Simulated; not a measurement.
# O8Mo2Cu2, RPBE: a self-consistent calculation at fixed positions

Program: an electronic-structure code (development build), plane waves with its own PAW datasets. The cell matches entry 1535336 of the Crystallography Open Database, at 1.017 times its volume per atom.

## Input

Lengths are in Å, energies in eV and positions fractional. Keys for the starting density, mixing and convergence are left out.

```yaml
crystal:
  lattice:
    - [4.763402, 0.0, 0.0]
    - [-0.218248, 4.8947, 0.0]
    - [-0.9241, 0.065217, 5.823657]
  atoms:
    - { symbol: O, position: [0.7872, 0.5738, 0.3783] }
    - { symbol: O, position: [0.2128, 0.4262, 0.6217] }
    - { symbol: Mo, position: [0.03598, 0.25649, 0.32487] }
    - { symbol: Mo, position: [0.96402, 0.74351, 0.67513] }
    - { symbol: O, position: [0.2202, 0.953, 0.4055] }
    - { symbol: O, position: [0.7798, 0.047, 0.5945] }
    - { symbol: Cu, position: [0.48962, 0.24404, 0.84441] }
    - { symbol: Cu, position: [0.51038, 0.75596, 0.15559] }
    - { symbol: O, position: [0.2496, 0.4282, 0.1465] }
    - { symbol: O, position: [0.7504, 0.5718, 0.8535] }
    - { symbol: O, position: [0.7348, 0.1009, 0.1212] }
    - { symbol: O, position: [0.2652, 0.8991, 0.8788] }
kpoints:
  mp_grid: { grid: [4, 4, 3], shift: [0.0, 0.0, 0.0] }
magnetization:
  spin_polarized: false
scf:
  occupations: { method: fermi_dirac }
  lower_state_search: "off"
hamiltonian:
  pseudopotentials: { kind: paw }
  xc: rpbe
basis:
  ecutwfc: 420
```

## Result

- Free energy: -27737.8349 eV per cell, -2311.4862 eV per atom (its zero depends on the PAW datasets)
- Energy extrapolated to zero smearing: -27737.7560 eV per cell
- Valence electrons: 114
- k-points at the start of the run: 26
- Spin: not polarised

Electrons near each atom are the smooth valence density's integral over a sphere (radii in Å: O 0.95, Mo 1.40, Cu 1.40). The spheres may overlap, only waves up to 11 Å⁻¹ are summed, and the values aren't ionic charges.

| Atom | Electrons |
|---|---|
| O 1 | 5.74 |
| O 2 | 5.74 |
| Mo 3 | 13.95 |
| Mo 4 | 13.95 |
| O 5 | 5.72 |
| O 6 | 5.72 |
| Cu 7 | 18.82 |
| Cu 8 | 18.82 |
| O 9 | 5.75 |
| O 10 | 5.75 |
| O 11 | 5.73 |
| O 12 | 5.73 |

Long-wave Fourier components of the smooth valence density, as the integral over the cell of the density times exp(-iG·r), in electrons:

| h k l | d, Å | Re | Im |
|---|---|---|---|
| 0 0 1 | 5.824 | 6.54 | 0.00 |
| 0 1 0 | 4.894 | 0.07 | 0.00 |
| 1 0 0 | 4.700 | -9.52 | 0.00 |
| 1 0 -1 | 3.973 | -28.1 | 0.00 |
| 0 1 1 | 3.768 | 6.96 | 0.00 |
| 0 1 -1 | 3.726 | -7.12 | 0.00 |
| 1 -1 0 | 3.464 | 2.98 | 0.00 |
| 1 0 1 | 3.407 | -29.6 | 0.00 |
| 1 1 0 | 3.321 | -8.44 | 0.00 |
| 1 -1 -1 | 3.152 | -41.7 | 0.00 |
| 1 1 -1 | 3.021 | 36.1 | 0.00 |
| 0 0 2 | 2.912 | -17.6 | 0.00 |
| 1 -1 1 | 2.828 | 32.3 | 0.00 |
| 1 1 1 | 2.765 | -30.7 | 0.00 |

This state isn't known to be the ground state.
